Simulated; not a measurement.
# In8Ce2Ir, a composed functional +U: a self-consistent calculation at fixed positions

Program: an electronic-structure code (development build), plane waves with its own PAW datasets. The cell is a crystal's, with a point defect. It was generated, and needn't be a real material.

## Input

Lengths are in Å, energies in eV and positions fractional. Keys for the starting density, mixing and convergence are left out.

```yaml
crystal:
  lattice:
    - [4.83148, -0.069779, 0.090358]
    - [-0.069779, 4.757918, 0.025008]
    - [0.235906, 0.065291, 12.409535]
  atoms:
    - { symbol: In, position: [0.005181, 0.994542, 0.495401] }
    - { symbol: Ce, position: [0.011879, 0.992564, 0.803263] }
    - { symbol: Ce, position: [0.982185, 0.998893, 0.1874] }
    - { symbol: In, position: [0.505163, 0.026155, 0.985461] }
    - { symbol: Ir, position: [0.054125, 0.473854, 0.008564] }
    - { symbol: In, position: [0.027744, 0.503787, 0.603411] }
    - { symbol: In, position: [0.482387, 0.970219, 0.628242] }
    - { symbol: In, position: [0.011823, 0.514792, 0.369799] }
    - { symbol: In, position: [0.511599, 0.009352, 0.388313] }
    - { symbol: In, position: [0.528131, 0.528346, 0.807809] }
    - { symbol: In, position: [0.485515, 0.53914, 0.188136] }
kpoints:
  mp_grid: { grid: [4, 4, 2], shift: [0.5, 0.0, 0.5] }
magnetization:
  spin_polarized: false
scf:
  occupations: { method: fermi_dirac, width: 0.0776 }
hamiltonian:
  pseudopotentials: { kind: paw }
  xc: { exchange: rpbe, correlation: pbe }
  hubbard:
    projectors: all-electron-ortho-atomic
    sites:
      - { species: Ce, l: f, u_eff: 7.43 }
      - { species: Ir, l: d, u_eff: 2.76 }
basis:
  ecutwfc: 420
```

## Result

- Free energy: -69961.9668 eV per cell, -6360.1788 eV per atom (its zero depends on the PAW datasets)
- Energy extrapolated to zero smearing: -69961.8328 eV per cell
- Valence electrons: 145
- k-points at the start of the run: 16
- Spin: not polarised

Electrons near each atom are the smooth valence density's integral over a sphere (radii in Å: In 1.40, Ce 1.40, Ir 1.40). The spheres may overlap, only waves up to 11 Å⁻¹ are summed, and the values aren't ionic charges.

| Atom | Electrons |
|---|---|
| In 1 | 11.77 |
| Ce 2 | 9.29 |
| Ce 3 | 9.27 |
| In 4 | 11.36 |
| Ir 5 | 15.69 |
| In 6 | 11.57 |
| In 7 | 11.55 |
| In 8 | 11.56 |
| In 9 | 11.54 |
| In 10 | 11.41 |
| In 11 | 11.40 |

Eigenvalues of the Hubbard occupation matrices (for one spin):

- Ce 2 4f: 0.00 0.00 0.00 0.00 0.00 0.00 0.48
- Ce 3 4f: 0.00 0.00 0.00 0.00 0.01 0.01 0.47
- Ir 5 5d: 0.78 0.80 0.81 0.86 0.90

Long-wave Fourier components of the smooth valence density, as its integral over the cell times exp(-iG·r), in electrons:

| h k l | d, Å | Re | Im |
|---|---|---|---|
| 0 0 1 | 12.402 | -3.08 | -0.37 |
| 0 0 2 | 6.201 | 10.6 | 0.07 |
| 1 0 0 | 4.827 | 8.46 | -6.33 |
| 0 1 0 | 4.756 | 2.26 | 3.61 |
| 1 0 1 | 4.557 | -8.93 | -5.05 |
| 0 1 1 | 4.458 | -15.6 | -1.01 |
| 1 0 -1 | 4.442 | -9.56 | 2.40 |
| 0 1 -1 | 4.424 | -14.0 | -7.18 |
| 0 0 3 | 4.134 | 5.80 | -1.13 |
| 1 0 2 | 3.881 | 12.2 | -7.10 |
| 0 1 2 | 3.795 | 10.5 | -3.44 |
| 0 1 -2 | 3.753 | 6.69 | -9.16 |
| 1 0 -2 | 3.741 | 19.6 | -2.99 |
| 1 -1 0 | 3.439 | -16.1 | 8.38 |

A later search on this cell and these settings reached a lower state, so the state above isn't the ground state.
